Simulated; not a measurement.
# Mg3Pd3Tb3, a composed functional: a self-consistent calculation at fixed positions

Program: an electronic-structure code (development build), plane waves with its own PAW datasets. The cell is a known structure type with other elements put in, at an estimated volume. It was generated, and needn't be a real material.

## Input

Lengths are in Å, energies in eV and positions fractional. Keys for the starting density, mixing and convergence are left out.

```yaml
crystal:
  lattice:
    - [3.666561, 6.350669, 0.0]
    - [-3.666561, 6.350669, 0.0]
    - [0.0, 0.0, 4.001656]
  atoms:
    - { symbol: Mg, position: [0.754, 0.246, 0.5] }
    - { symbol: Mg, position: [0.246, 0.0, 0.5] }
    - { symbol: Mg, position: [0.0, 0.754, 0.5] }
    - { symbol: Pd, position: [0.0, 0.0, 0.0] }
    - { symbol: Pd, position: [0.3333, 0.3334, 0.5] }
    - { symbol: Pd, position: [0.6667, 0.6666, 0.5] }
    - { symbol: Tb, position: [0.4125, 0.5875, 0.0] }
    - { symbol: Tb, position: [0.5875, 0.0, 0.0] }
    - { symbol: Tb, position: [0.0, 0.4125, 0.0] }
kpoints:
  mp_grid: { grid: [3, 3, 5], shift: [0.0, 0.0, 0.5] }
magnetization:
  spin_polarized: false
scf:
  occupations: { method: fermi_dirac, width: 0.0418 }
  lower_state_search: "off"
hamiltonian:
  pseudopotentials: { kind: paw }
  xc: { exchange: { rpw86: 0.9, slater: 0.1 }, correlation: lyp }
basis:
  ecutwfc: 420
```

## Result

- Free energy: -56652.7274 eV per cell, -6294.7475 eV per atom (its zero depends on the PAW datasets)
- Energy extrapolated to zero smearing: -56652.6031 eV per cell
- Valence electrons: 141
- k-points at the start of the run: 12
- Spin: not polarised

Electrons near each atom are the smooth valence density's integral over a sphere (radii in Å: Mg 1.40, Pd 1.40, Tb 1.40). The spheres may overlap, only waves up to 11 Å⁻¹ are summed, and the values aren't ionic charges.

| Atom | Electrons |
|---|---|
| Mg 1 | 9.17 |
| Mg 2 | 9.16 |
| Mg 3 | 9.17 |
| Pd 4 | 17.47 |
| Pd 5 | 17.42 |
| Pd 6 | 17.42 |
| Tb 7 | 16.95 |
| Tb 8 | 16.95 |
| Tb 9 | 16.95 |

Long-wave Fourier components of the smooth valence density, as its integral over the cell times exp(-iG·r), in electrons:

| h k l | d, Å | Re | Im |
|---|---|---|---|
| 0 1 0 | 6.351 | -2.21 | 0.00 |
| 1 0 0 | 6.351 | -2.20 | 0.00 |
| 1 1 0 | 6.351 | -2.20 | 0.00 |
| 0 0 1 | 4.002 | 3.88 | 0.00 |
| 1 -1 0 | 3.667 | 16.2 | 10.6 |
| 1 2 0 | 3.667 | 16.2 | 10.6 |
| 2 1 0 | 3.667 | 16.2 | -10.6 |
| 0 1 1 | 3.386 | 8.75 | 0.00 |
| 0 1 -1 | 3.386 | 8.75 | 0.00 |
| 1 0 1 | 3.386 | 8.74 | 0.00 |
| 1 0 -1 | 3.386 | 8.74 | 0.00 |
| 1 1 1 | 3.386 | 8.74 | 0.00 |
| 1 1 -1 | 3.386 | 8.74 | 0.00 |
| 0 2 0 | 3.175 | 15.9 | 0.00 |

A later search on this cell and these settings reached a state 67 meV per atom lower, so the state above isn't the ground state.
